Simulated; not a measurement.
# Y2C2I2, a composed functional: a self-consistent calculation at fixed positions

Program: an electronic-structure code (development build), plane waves with its own PAW datasets. The cell is strained, with displaced atoms. It was generated, and needn't be a real material.

## Input

Lengths are in Å, energies in eV and positions fractional. Keys for the starting density, mixing and convergence are left out.

```yaml
crystal:
  lattice:
    - [-0.000575, 3.943911, -0.021967]
    - [3.531348, -1.972489, 0.060776]
    - [0.38851, 0.059001, -10.353577]
  atoms:
    - { symbol: "Y", position: [0.179266, 0.307065, 0.865045] }
    - { symbol: "Y", position: [0.871605, 0.751843, 0.135751] }
    - { symbol: C, position: [0.438698, 0.876142, 0.952468] }
    - { symbol: C, position: [0.545951, 0.12439, 0.028746] }
    - { symbol: I, position: [0.182535, 0.379558, 0.335074] }
    - { symbol: I, position: [0.875909, 0.693577, 0.674533] }
kpoints:
  mp_grid: { grid: [5, 5, 2], shift: [0.0, 0.5, 0.0] }
magnetization:
  spin_polarized: false
scf:
  occupations: { method: methfessel_paxton, width: 0.024 }
  lower_state_search: "off"
hamiltonian:
  pseudopotentials: { kind: paw }
  xc: { exchange: { rpw86: 0.22, rpbe: 0.78 }, correlation: lda }
basis:
  ecutwfc: 420
```

## Result

- Free energy: -23517.1762 eV per cell, -3919.5294 eV per atom (its zero depends on the PAW datasets)
- Energy extrapolated to zero smearing: -23517.1762 eV per cell
- Valence electrons: 64
- k-points at the start of the run: 26
- Spin: not polarised

Electrons near each atom are the smooth valence density's integral over a sphere (radii in Å: Y 1.40, C 1.06, I 1.40). The spheres may overlap, only waves up to 11 Å⁻¹ are summed, and the values aren't ionic charges.

| Atom | Electrons |
|---|---|
| Y 1 | 9.04 |
| Y 2 | 8.89 |
| C 3 | 4.62 |
| C 4 | 4.57 |
| I 5 | 15.23 |
| I 6 | 15.26 |

Long-wave Fourier components of the smooth valence density, as its integral over the cell times exp(-iG·r), in electrons:

| h k l | d, Å | Re | Im |
|---|---|---|---|
| 0 0 1 | 10.357 | 5.20 | 0.89 |
| 0 0 2 | 5.179 | -11.0 | 1.64 |
| 0 1 0 | 3.530 | -10.7 | 3.28 |
| 0 0 3 | 3.453 | 16.6 | -1.24 |
| 1 -1 0 | 3.444 | 12.1 | 0.37 |
| 1 0 0 | 3.442 | 14.3 | -3.75 |
| 0 1 1 | 3.366 | -0.15 | 1.43 |
| 0 1 -1 | 3.318 | 16.3 | -2.84 |
| 1 0 1 | 3.287 | -14.3 | 2.25 |
| 1 -1 -1 | 3.270 | -14.1 | -1.30 |
| 1 -1 1 | 3.267 | 7.99 | -0.32 |
| 1 0 -1 | 3.246 | 1.43 | -1.04 |
| 0 1 2 | 2.949 | 30.4 | -7.51 |
| 1 0 2 | 2.895 | 11.7 | -3.60 |

This state isn't known to be the ground state.
